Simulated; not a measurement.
# O3BrK, r2SCAN: a self-consistent calculation at fixed positions

Program: an electronic-structure code (development build), plane waves with its own PAW datasets. The cell is disordered. It was generated, and needn't be a real material.

## Input

Lengths are in Å, energies in eV and positions fractional. Keys for the starting density, mixing and convergence are left out.

```yaml
crystal:
  lattice:
    - [3.91928, -0.652823, 0.079649]
    - [-0.123081, 5.210098, 0.495651]
    - [-0.167626, -0.321446, 4.323306]
  atoms:
    - { symbol: O, position: [0.152155, 0.381655, 0.58206] }
    - { symbol: O, position: [0.326352, 0.717463, 0.421024] }
    - { symbol: O, position: [0.444277, 0.145114, 0.557898] }
    - { symbol: Br, position: [0.333316, 0.876389, 0.934292] }
    - { symbol: K, position: [0.731402, 0.43171, 0.072827] }
kpoints:
  mp_grid: { grid: [5, 4, 4], shift: [0.5, 0.5, 0.0] }
magnetization:
  spin_polarized: false
scf:
  occupations: { method: fermi_dirac }
  lower_state_search: "off"
hamiltonian:
  pseudopotentials: { kind: paw }
  xc: r2scan
basis:
  ecutwfc: 500
```

## Result

- Free energy: -6032.0391 eV per cell, -1206.4078 eV per atom (its zero depends on the PAW datasets)
- Energy extrapolated to zero smearing: -6032.0249 eV per cell
- Valence electrons: 34
- k-points at the start of the run: 40
- Spin: not polarised

Electrons near each atom are the smooth valence density's integral over a sphere (radii in Å: O 0.95, Br 1.40, K 1.40). The spheres may overlap, only waves up to 11 Å⁻¹ are summed, and the values aren't ionic charges.

| Atom | Electrons |
|---|---|
| O 1 | 5.25 |
| O 2 | 5.30 |
| O 3 | 5.31 |
| Br 4 | 5.98 |
| K 5 | 7.87 |

Long-wave Fourier components of the smooth valence density, as the integral over the cell of the density times exp(-iG·r), in electrons:

| h k l | d, Å | Re | Im |
|---|---|---|---|
| 0 1 0 | 5.144 | -4.56 | -1.99 |
| 0 0 1 | 4.338 | -3.84 | 0.77 |
| 1 0 0 | 3.906 | -6.77 | -7.41 |
| 1 -1 0 | 3.431 | -9.44 | -3.16 |
| 0 1 1 | 3.350 | 1.79 | 5.08 |
| 0 1 -1 | 3.283 | -4.19 | -0.65 |
| 1 0 -1 | 2.905 | -1.90 | 9.39 |
| 1 0 1 | 2.900 | 4.97 | 10.3 |
| 1 1 0 | 2.866 | -0.36 | -4.59 |
| 1 -1 -1 | 2.712 | 1.33 | -7.56 |
| 1 -1 1 | 2.671 | -0.88 | -5.38 |
| 0 2 0 | 2.572 | -1.43 | 3.77 |
| 1 1 1 | 2.402 | 2.44 | -11.0 |
| 1 1 -1 | 2.380 | 7.35 | -0.85 |

This state isn't known to be the ground state.
